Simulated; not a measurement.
# BaTiO3, a composed functional: a self-consistent calculation at fixed positions

Program: an electronic-structure code (development build), plane waves with its own PAW datasets. The cell is strained, with displaced atoms. It was generated, and needn't be a real material.

## Input

Lengths are in Å, energies in eV and positions fractional. Keys for the starting density, mixing and convergence are left out.

```yaml
crystal:
  lattice:
    - [3.988082, -0.000153, -0.039512]
    - [-0.000153, 4.012219, 0.081249]
    - [-0.039512, 0.081249, 4.088946]
  atoms:
    - { symbol: Ba, position: [0.005031, 0.000392, 0.008338] }
    - { symbol: Ti, position: [0.502282, 0.498557, 0.502078] }
    - { symbol: O, position: [0.497122, 0.498415, 0.991346] }
    - { symbol: O, position: [0.996159, 0.498593, 0.508577] }
    - { symbol: O, position: [0.512179, 0.997429, 0.490003] }
kpoints:
  mp_grid: { grid: [5, 5, 5], shift: [0.0, 0.5, 0.5] }
magnetization:
  spin_polarized: false
scf:
  occupations: { method: gaussian, width: 0.0404 }
  lower_state_search: "off"
hamiltonian:
  pseudopotentials: { kind: paw }
  xc: { exchange: { b88: 0.72, rpbe: 0.28 }, correlation: pbesol }
basis:
  ecutwfc: 420
```

## Result

- Free energy: -10206.9324 eV per cell, -2041.3865 eV per atom (its zero depends on the PAW datasets)
- Energy extrapolated to zero smearing: -10206.9324 eV per cell
- Valence electrons: 40
- k-points at the start of the run: 63
- Spin: not polarised

Electrons near each atom are the smooth valence density's integral over a sphere (radii in Å: Ba 1.40, Ti 1.40, O 0.95). The spheres may overlap, only waves up to 11 Å⁻¹ are summed, and the values aren't ionic charges.

| Atom | Electrons |
|---|---|
| Ba 1 | 7.44 |
| Ti 2 | 11.59 |
| O 3 | 5.69 |
| O 4 | 5.71 |
| O 5 | 5.70 |

Long-wave Fourier components of the smooth valence density, as its integral over the cell times exp(-iG·r), in electrons:

| h k l | d, Å | Re | Im |
|---|---|---|---|
| 0 0 1 | 4.086 | -8.53 | 0.08 |
| 0 1 0 | 4.010 | -8.53 | -0.10 |
| 1 0 0 | 3.987 | -8.51 | 0.39 |
| 0 1 1 | 2.921 | 5.82 | -1.06 |
| 1 0 -1 | 2.882 | 5.67 | -0.74 |
| 1 1 0 | 2.828 | 5.54 | 0.09 |
| 1 -1 0 | 2.827 | 5.55 | 0.12 |
| 1 0 1 | 2.826 | 5.53 | -0.70 |
| 0 1 -1 | 2.806 | 5.47 | 0.97 |
| 1 -1 -1 | 2.372 | 7.33 | -0.39 |
| 1 1 1 | 2.341 | 7.20 | 0.19 |
| 1 1 -1 | 2.310 | 7.00 | -0.24 |
| 1 -1 1 | 2.280 | 6.87 | 0.05 |
| 0 0 2 | 2.043 | 15.3 | 0.17 |

This state isn't known to be the ground state.
